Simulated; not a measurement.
# N2Nb2Cr2Al4C3, r2SCAN: a self-consistent calculation at fixed positions

Program: an electronic-structure code (development build), plane waves with its own PAW datasets. The cell is a stack of two films. It was generated, and needn't be a real material.

## Input

Lengths are in Å, energies in eV and positions fractional. Keys for the starting density, mixing and convergence are left out.

```yaml
crystal:
  lattice:
    - [3.224265, 0.017108, 0.029218]
    - [0.800866, -8.005786, 0.097346]
    - [0.057985, -0.071984, 6.422605]
  atoms:
    - { symbol: "N", position: [0.023836, 0.002817, 0.31669] }
    - { symbol: "N", position: [0.524692, 0.300931, 0.109807] }
    - { symbol: Nb, position: [0.02207, 0.316422, 0.324284] }
    - { symbol: Nb, position: [0.524604, 0.976875, 0.104785] }
    - { symbol: Cr, position: [0.030056, 0.737345, 0.328791] }
    - { symbol: Cr, position: [0.520184, 0.562158, 0.105298] }
    - { symbol: Al, position: [0.366691, 0.239492, 0.870022] }
    - { symbol: C, position: [0.24575, 0.461236, 0.826457] }
    - { symbol: Al, position: [0.719756, 0.499221, 0.653143] }
    - { symbol: Al, position: [0.494374, 0.991009, 0.566652] }
    - { symbol: C, position: [0.588726, 0.752655, 0.611776] }
    - { symbol: C, position: [0.924665, 0.110454, 0.719927] }
    - { symbol: Al, position: [0.121013, 0.723761, 0.782983] }
kpoints:
  mp_grid: { grid: [6, 3, 3], shift: [0.5, 0.5, 0.0] }
magnetization:
  spin_polarized: false
scf:
  occupations: { method: fermi_dirac }
  lower_state_search: "off"
hamiltonian:
  pseudopotentials: { kind: paw }
  xc: r2scan
basis:
  ecutwfc: 500
```

## Result

- Free energy: -19574.5058 eV per cell, -1505.7312 eV per atom (its zero depends on the PAW datasets)
- Energy extrapolated to zero smearing: -19574.3813 eV per cell
- Valence electrons: 88
- k-points at the start of the run: 27
- Spin: not polarised

Electrons near each atom are the smooth valence density's integral over a sphere (radii in Å: N 1.02, Nb 1.40, Cr 1.40, Al 1.40, C 1.06). The spheres may overlap, only waves up to 11 Å⁻¹ are summed, and the values aren't ionic charges.

| Atom | Electrons |
|---|---|
| N 1 | 4.94 |
| N 2 | 5.08 |
| Nb 3 | 11.30 |
| Nb 4 | 11.34 |
| Cr 5 | 13.32 |
| Cr 6 | 13.38 |
| Al 7 | 3.59 |
| C 8 | 4.08 |
| Al 9 | 2.90 |
| Al 10 | 2.65 |
| C 11 | 4.06 |
| C 12 | 3.69 |
| Al 13 | 2.80 |

Long-wave Fourier components of the smooth valence density, as its integral over the cell times exp(-iG·r), in electrons:

| h k l | d, Å | Re | Im |
|---|---|---|---|
| 0 1 0 | 8.008 | -4.14 | 5.06 |
| 0 0 1 | 6.421 | 6.40 | -27.3 |
| 0 1 1 | 5.066 | -0.40 | -2.55 |
| 0 1 -1 | 4.955 | -7.60 | -4.35 |
| 0 2 0 | 4.004 | 0.50 | -0.03 |
| 0 2 1 | 3.433 | 19.5 | 0.45 |
| 0 2 -1 | 3.364 | 12.1 | -6.58 |
| 0 0 2 | 3.210 | -11.5 | -5.19 |
| 1 0 0 | 3.210 | -0.73 | -0.83 |
| 1 1 0 | 3.081 | 3.59 | 1.43 |
| 0 1 2 | 3.003 | 0.68 | 0.78 |
| 0 1 -2 | 2.957 | -1.89 | 0.77 |
| 1 0 1 | 2.889 | -22.3 | -3.85 |
| 1 -1 0 | 2.887 | 4.54 | 3.65 |

This state isn't known to be the ground state.
